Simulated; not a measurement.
# Ga4Sr4Sn4, r2SCAN: a self-consistent calculation at fixed positions

Program: an electronic-structure code (development build), plane waves with its own PAW datasets. The cell matches entry 1539879 of the Crystallography Open Database, at 0.980 times its volume per atom.

## Input

Lengths are in Å, energies in eV and positions fractional. Keys for the starting density, mixing and convergence are left out.

```yaml
crystal:
  lattice:
    - [4.521627, 0.0, 0.0]
    - [-2.260814, 3.915846, 0.0]
    - [0.0, 0.0, 18.539466]
  atoms:
    - { symbol: Ga, position: [0.3333, 0.6667, 0.1617] }
    - { symbol: Ga, position: [0.6666, 0.3333, 0.6617] }
    - { symbol: Ga, position: [0.3333, 0.6667, 0.3383] }
    - { symbol: Ga, position: [0.6667, 0.3334, 0.8383] }
    - { symbol: Sr, position: [0.0, 0.0, 0.0] }
    - { symbol: Sr, position: [0.0, 0.0, 0.5] }
    - { symbol: Sn, position: [0.3333, 0.6667, 0.6162] }
    - { symbol: Sn, position: [0.6666, 0.3333, 0.1162] }
    - { symbol: Sn, position: [0.3333, 0.6667, 0.8838] }
    - { symbol: Sn, position: [0.6667, 0.3334, 0.3838] }
    - { symbol: Sr, position: [0.0, 0.0, 0.25] }
    - { symbol: Sr, position: [0.0, 0.0, 0.75] }
kpoints:
  mp_grid: { grid: [5, 5, 1], shift: [0.0, 0.0, 0.5] }
magnetization:
  spin_polarized: false
scf:
  occupations: { method: fermi_dirac }
  lower_state_search: "off"
hamiltonian:
  pseudopotentials: { kind: paw }
  xc: r2scan
basis:
  ecutwfc: 500
```

## Result

- Free energy: -53543.6153 eV per cell, -4461.9679 eV per atom (its zero depends on the PAW datasets)
- Energy extrapolated to zero smearing: -53543.5906 eV per cell
- Valence electrons: 148
- k-points at the start of the run: 9
- Spin: not polarised

Electrons near each atom are the smooth valence density's integral over a sphere (radii in Å: Ga 1.40, Sr 1.40, Sn 1.40). The spheres may overlap, only waves up to 11 Å⁻¹ are summed, and the values aren't ionic charges.

| Atom | Electrons |
|---|---|
| Ga 1 | 12.03 |
| Ga 2 | 12.03 |
| Ga 3 | 12.03 |
| Ga 4 | 12.03 |
| Sr 5 | 8.00 |
| Sr 6 | 8.00 |
| Sn 7 | 12.38 |
| Sn 8 | 12.38 |
| Sn 9 | 12.38 |
| Sn 10 | 12.38 |
| Sr 11 | 8.14 |
| Sr 12 | 8.14 |

Long-wave Fourier components of the smooth valence density, as its integral over the cell times exp(-iG·r), in electrons:

| h k l | d, Å | Re | Im |
|---|---|---|---|
| 0 0 2 | 9.270 | -16.4 | 0.00 |
| 0 0 4 | 4.635 | -41.5 | 0.00 |
| 0 1 0 | 3.916 | -16.8 | 0.01 |
| 1 0 0 | 3.916 | -16.8 | -0.01 |
| 1 -1 0 | 3.916 | -16.8 | -0.01 |
| 0 1 1 | 3.831 | 7.44 | 0.00 |
| 0 1 -1 | 3.831 | -7.44 | 0.00 |
| 1 0 1 | 3.831 | -7.44 | 0.00 |
| 1 0 -1 | 3.831 | 7.44 | 0.00 |
| 1 -1 1 | 3.831 | 7.44 | 0.00 |
| 1 -1 -1 | 3.831 | -7.44 | 0.00 |
| 1 0 2 | 3.607 | 6.69 | 0.01 |
| 1 0 -2 | 3.607 | 6.70 | -0.01 |
| 0 1 2 | 3.607 | 6.69 | -0.01 |

This state isn't known to be the ground state.
